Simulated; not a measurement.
# SDy, LDA: a self-consistent calculation at fixed positions

Program: an electronic-structure code (development build), plane waves with its own PAW datasets. The cell is a known structure type with other elements put in, then strained and with its atoms displaced. It was generated, and needn't be a real material.

## Input

Lengths are in Å, energies in eV and positions fractional. Keys for the starting density, mixing and convergence are left out.

```yaml
crystal:
  lattice:
    - [0.04088, 2.842551, 2.861952]
    - [2.838122, 0.062841, 2.83999]
    - [2.842825, 2.825292, 0.058138]
  atoms:
    - { symbol: S, position: [0.486628, 0.528456, 0.581401] }
    - { symbol: Dy, position: [0.055077, 0.914958, 0.996742] }
kpoints:
  mp_grid: { grid: [6, 6, 6], shift: [0.0, 0.0, 0.5] }
magnetization:
  spin_polarized: true
scf:
  occupations: { method: gaussian, width: 0.04 }
hamiltonian:
  pseudopotentials: { kind: paw }
  xc: lda
basis:
  ecutwfc: 420
```

## Result

- Free energy: -11263.2190 eV per cell, -5631.6095 eV per atom (its zero depends on the PAW datasets)
- Energy extrapolated to zero smearing: -11263.2163 eV per cell
- Valence electrons: 26
- k-points at the start of the run: 108
- Spin: collinear
- Total spin moment of the cell: about 4.3 μB

Electrons near each atom are the smooth valence density's integral over a sphere (radii in Å: S 1.32, Dy 1.40). The spheres may overlap, only waves up to 11 Å⁻¹ are summed, and the values aren't ionic charges. The spin moments are the program's own, from other spheres that don't overlap.

| Atom | Electrons | Spin moment, μB |
|---|---|---|
| S 1 | 5.58 | -0.02 |
| Dy 2 | 18.08 | 4.40 |

Long-wave Fourier components of the smooth valence density, as its integral over the cell times exp(-iG·r), in electrons:

| h k l | d, Å | Re | Im |
|---|---|---|---|
| 1 1 1 | 3.312 | 10.7 | 4.63 |
| 1 0 0 | 3.249 | 9.53 | -4.81 |
| 0 0 1 | 3.223 | 10.7 | 1.78 |
| 0 1 0 | 3.215 | 8.47 | 7.33 |
| 1 1 0 | 2.821 | 14.3 | 2.04 |
| 0 1 1 | 2.820 | 12.0 | 4.81 |
| 1 0 1 | 2.801 | 13.6 | -4.83 |
| 2 1 1 | 2.017 | 9.41 | -1.64 |
| 1 2 1 | 2.007 | 6.93 | 5.25 |
| 1 1 2 | 2.003 | 8.73 | 1.22 |
| 1 0 -1 | 1.982 | 8.54 | -2.60 |
| 1 -1 0 | 1.972 | 6.08 | -6.29 |
| 0 1 -1 | 1.960 | 8.06 | 4.39 |
| 2 2 1 | 1.722 | 6.28 | 2.93 |

This state isn't known to be the ground state. An open f shell has many self-consistent states, and a run often ends in a higher one.
